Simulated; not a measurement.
# Mo2Se2Ge2, r2SCANh: a self-consistent calculation at fixed positions

Program: an electronic-structure code (development build), plane waves with its own PAW datasets. The cell is a known structure type with other elements put in, then strained and with its atoms displaced. It was generated, and needn't be a real material.

## Input

Lengths are in Å, energies in eV and positions fractional. Keys for the starting density, mixing and convergence are left out.

```yaml
crystal:
  lattice:
    - [-0.035726, 3.77563, -0.022343]
    - [3.751604, -0.035726, 0.035028]
    - [1.782362, 1.91816, -8.013393]
  atoms:
    - { symbol: Mo, position: [0.14835, 0.156572, 0.701878] }
    - { symbol: Mo, position: [0.888887, 0.813171, 0.232836] }
    - { symbol: Se, position: [0.323136, 0.284345, 0.391951] }
    - { symbol: Se, position: [0.73589, 0.693806, 0.611772] }
    - { symbol: Ge, position: [0.476547, 0.955218, 0.019218] }
    - { symbol: Ge, position: [0.000593, 0.459126, 0.968227] }
kpoints:
  mp_grid: { grid: [3, 3, 2], shift: [0, 0, 0] }
magnetization:
  spin_polarized: false
scf:
  occupations: { method: gaussian, width: 0.1912 }
hamiltonian:
  pseudopotentials: { kind: paw }
  xc: r2scanh
basis:
  ecutwfc: 500
```

## Result

The hybrid ran on the mesh above. Its free energy and density were then corrected to a 5×5×3 mesh, by adding the change that an r2SCAN run showed between the two meshes.

- Free energy: -29492.3742 eV per cell, -4915.3957 eV per atom (its zero depends on the PAW datasets)
- Valence electrons: 88
- k-points at the start of the run: 10
- Spin: not polarised

Electrons near each atom are the smooth valence density's integral over a sphere (radii in Å: Mo 1.40, Se 1.40, Ge 1.40). The spheres may overlap, only waves up to 11 Å⁻¹ are summed, and the values aren't ionic charges.

| Atom | Electrons |
|---|---|
| Mo 1 | 12.47 |
| Mo 2 | 12.41 |
| Se 3 | 15.10 |
| Se 4 | 15.10 |
| Ge 5 | 13.14 |
| Ge 6 | 13.04 |

Long-wave Fourier components of the smooth valence density, as its integral over the cell times exp(-iG·r), in electrons:

| h k l | d, Å | Re | Im |
|---|---|---|---|
| 0 0 1 | 8.018 | 0.32 | 0.78 |
| 0 0 2 | 4.009 | 8.26 | -6.16 |
| 1 0 1 | 3.684 | 2.18 | 4.85 |
| 0 1 0 | 3.667 | 1.73 | 0.61 |
| 1 0 0 | 3.665 | 6.17 | -1.89 |
| 0 1 1 | 3.637 | 5.96 | 0.94 |
| 1 0 2 | 3.101 | 6.42 | -3.18 |
| 0 1 -1 | 3.098 | 3.01 | 6.43 |
| 1 0 -1 | 3.067 | 6.32 | -3.83 |
| 0 1 2 | 3.044 | 13.0 | -9.49 |
| 1 -1 0 | 2.686 | 14.6 | -4.26 |
| 0 0 3 | 2.673 | 28.3 | 3.64 |
| 1 1 1 | 2.636 | 15.7 | -6.77 |
| 1 -1 1 | 2.564 | -36.1 | 6.66 |

This state isn't known to be the ground state.
